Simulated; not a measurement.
# Ru2F6, r2SCAN: a self-consistent calculation at fixed positions

Program: an electronic-structure code (development build), plane waves with its own PAW datasets. The cell is a known structure type with other elements put in, at an estimated volume. It was generated, and needn't be a real material.

## Input

Lengths are in Å, energies in eV and positions fractional. Keys for the starting density, mixing and convergence are left out.

```yaml
crystal:
  lattice:
    - [3.93125545, 0.0, 0.0]
    - [0.0, 3.93125545, 0.0]
    - [0.0, 0.0, 7.86251091]
  atoms:
    - { symbol: Ru, position: [0.0, 0.0, 0.0], spin: 5.0 }
    - { symbol: Ru, position: [0.0, 0.0, 0.5], spin: 5.0 }
    - { symbol: F, position: [0.5, 0.0, 0.0] }
    - { symbol: F, position: [0.5, 0.0, 0.5] }
    - { symbol: F, position: [0.0, 0.5, 0.0] }
    - { symbol: F, position: [0.0, 0.5, 0.5] }
    - { symbol: F, position: [0.0, 0.0, 0.25] }
    - { symbol: F, position: [0.0, 0.0, 0.75] }
kpoints:
  mp_grid: { grid: [5, 5, 3], shift: [0.0, 0.0, 0.5] }
magnetization:
  spin_polarized: true
scf:
  occupations: { method: fermi_dirac }
hamiltonian:
  pseudopotentials: { kind: paw }
  xc: r2scan
basis:
  ecutwfc: 500
```

## Result

- Free energy: -16636.3399 eV per cell, -2079.5425 eV per atom (its zero depends on the PAW datasets)
- Energy extrapolated to zero smearing: -16636.2543 eV per cell
- Valence electrons: 74
- k-points at the start of the run: 38 (the crystal's symmetry wasn't imposed)
- Spin: collinear
- Total spin moment of the cell: about 2.1 μB

Electrons near each atom are the smooth valence density's integral over a sphere (radii in Å: Ru 1.40, F 0.96). The spheres may overlap, only waves up to 11 Å⁻¹ are summed, and the values aren't ionic charges. The spin moments are the program's own, from other spheres that don't overlap.

| Atom | Electrons | Spin moment, μB |
|---|---|---|
| Ru 1 | 15.46 | 0.67 |
| Ru 2 | 15.46 | 0.67 |
| F 3 | 6.79 | 0.06 |
| F 4 | 6.79 | 0.06 |
| F 5 | 6.79 | 0.06 |
| F 6 | 6.79 | 0.06 |
| F 7 | 6.79 | 0.06 |
| F 8 | 6.79 | 0.06 |

Long-wave Fourier components of the smooth valence density, as its integral over the cell times exp(-iG·r), in electrons:

| h k l | d, Å | Re | Im |
|---|---|---|---|
| 0 0 2 | 3.931 | 34.9 | 0.00 |
| 0 1 0 | 3.931 | 34.9 | 0.00 |
| 1 0 0 | 3.931 | 34.9 | 0.00 |
| 0 1 2 | 2.780 | 7.17 | 0.00 |
| 0 1 -2 | 2.780 | 7.17 | 0.00 |
| 1 0 2 | 2.780 | 7.17 | 0.00 |
| 1 0 -2 | 2.780 | 7.17 | 0.00 |
| 1 1 0 | 2.780 | 7.17 | 0.00 |
| 1 -1 0 | 2.780 | 7.17 | 0.00 |
| 1 1 2 | 2.270 | -12.9 | 0.00 |
| 1 1 -2 | 2.270 | -12.9 | 0.00 |
| 1 -1 2 | 2.270 | -12.9 | 0.00 |
| 1 -1 -2 | 2.270 | -12.9 | 0.00 |
| 0 0 4 | 1.966 | 34.7 | 0.00 |

This state isn't known to be the ground state.
